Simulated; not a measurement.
# RhCr3N, PBE with spin-orbit coupling: a self-consistent calculation at fixed positions

Program: an electronic-structure code (development build), plane waves with its own PAW datasets. The cell is a known structure type with other elements put in, at an estimated volume. It was generated, and needn't be a real material.

## Input

Lengths are in Å, energies in eV and positions fractional. Keys for the starting density, mixing and convergence are left out.

```yaml
crystal:
  lattice:
    - [3.88130055, 0.0, 0.0]
    - [0.0, 3.88130055, 0.0]
    - [0.0, 0.0, 3.88130055]
  atoms:
    - { symbol: Rh, position: [0.0, 0.0, 0.0], spin: 0.34, spin_axis: [0.0, 0.0, 1.0] }
    - { symbol: Cr, position: [0.0, 0.5, 0.5], spin: 0.0 }
    - { symbol: Cr, position: [0.5, 0.0, 0.5], spin: 0.0 }
    - { symbol: Cr, position: [0.5, 0.5, 0.0], spin: 0.0 }
    - { symbol: "N", position: [0.5, 0.5, 0.5] }
kpoints:
  mp_grid: { grid: [5, 5, 5], shift: [0.0, 0.0, 0.0] }
magnetization:
  noncollinear: true
  spin_orbit: true
scf:
  occupations: { method: fermi_dirac }
hamiltonian:
  pseudopotentials: { kind: paw_fr }
  xc: pbe
basis:
  ecutwfc: 420
```

## Result

- Free energy: -16923.7103 eV per cell, -3384.7421 eV per atom (its zero depends on the PAW datasets)
- Valence electrons: 64
- Spin: spinor wavefunctions
- Total spin moment of the cell: about (0.0, 0.0, -0.9) μB

Electrons near each atom are the smooth valence density's integral over a sphere (radii in Å: Rh 1.40, Cr 1.40, N 1.02). The spheres may overlap, only waves up to 11 Å⁻¹ are summed, and the values aren't ionic charges. The spin moments are the program's own, under a smooth weight round each atom that overlaps its neighbours', so an atom can show some of a neighbour's spin and they needn't add up to the total.

| Atom | Electrons | Spin moment (x, y, z), μB |
|---|---|---|
| Rh 1 | 16.31 | 0.00, 0.00, -0.03 |
| Cr 2 | 13.95 | 0.00, 0.00, -1.28 |
| Cr 3 | 13.95 | 0.00, 0.00, -1.28 |
| Cr 4 | 13.95 | 0.00, 0.00, 1.71 |
| N 5 | 5.26 | 0.00, 0.00, -0.06 |

Long-wave Fourier components of the smooth valence density, as the integral over the cell of the density times exp(-iG·r), in electrons:

| h k l | d, Å | Re | Im |
|---|---|---|---|
| 0 0 1 | 3.881 | -1.92 | 0.00 |
| 0 1 0 | 3.881 | -1.92 | 0.00 |
| 1 0 0 | 3.881 | -1.92 | 0.00 |
| 0 1 1 | 2.744 | 4.12 | 0.00 |
| 0 1 -1 | 2.744 | 4.12 | 0.00 |
| 1 0 1 | 2.744 | 4.12 | 0.00 |
| 1 0 -1 | 2.744 | 4.12 | 0.00 |
| 1 1 0 | 2.744 | 4.12 | 0.00 |
| 1 -1 0 | 2.744 | 4.12 | 0.00 |
| 1 1 1 | 2.241 | 27.4 | 0.00 |
| 1 1 -1 | 2.241 | 27.4 | 0.00 |
| 1 -1 1 | 2.241 | 27.4 | 0.00 |
| 1 -1 -1 | 2.241 | 27.4 | 0.00 |
| 0 0 2 | 1.941 | 27.4 | 0.00 |

A later search on this cell and these settings reached a state 5.9 meV per atom lower, so the state above isn't the ground state.
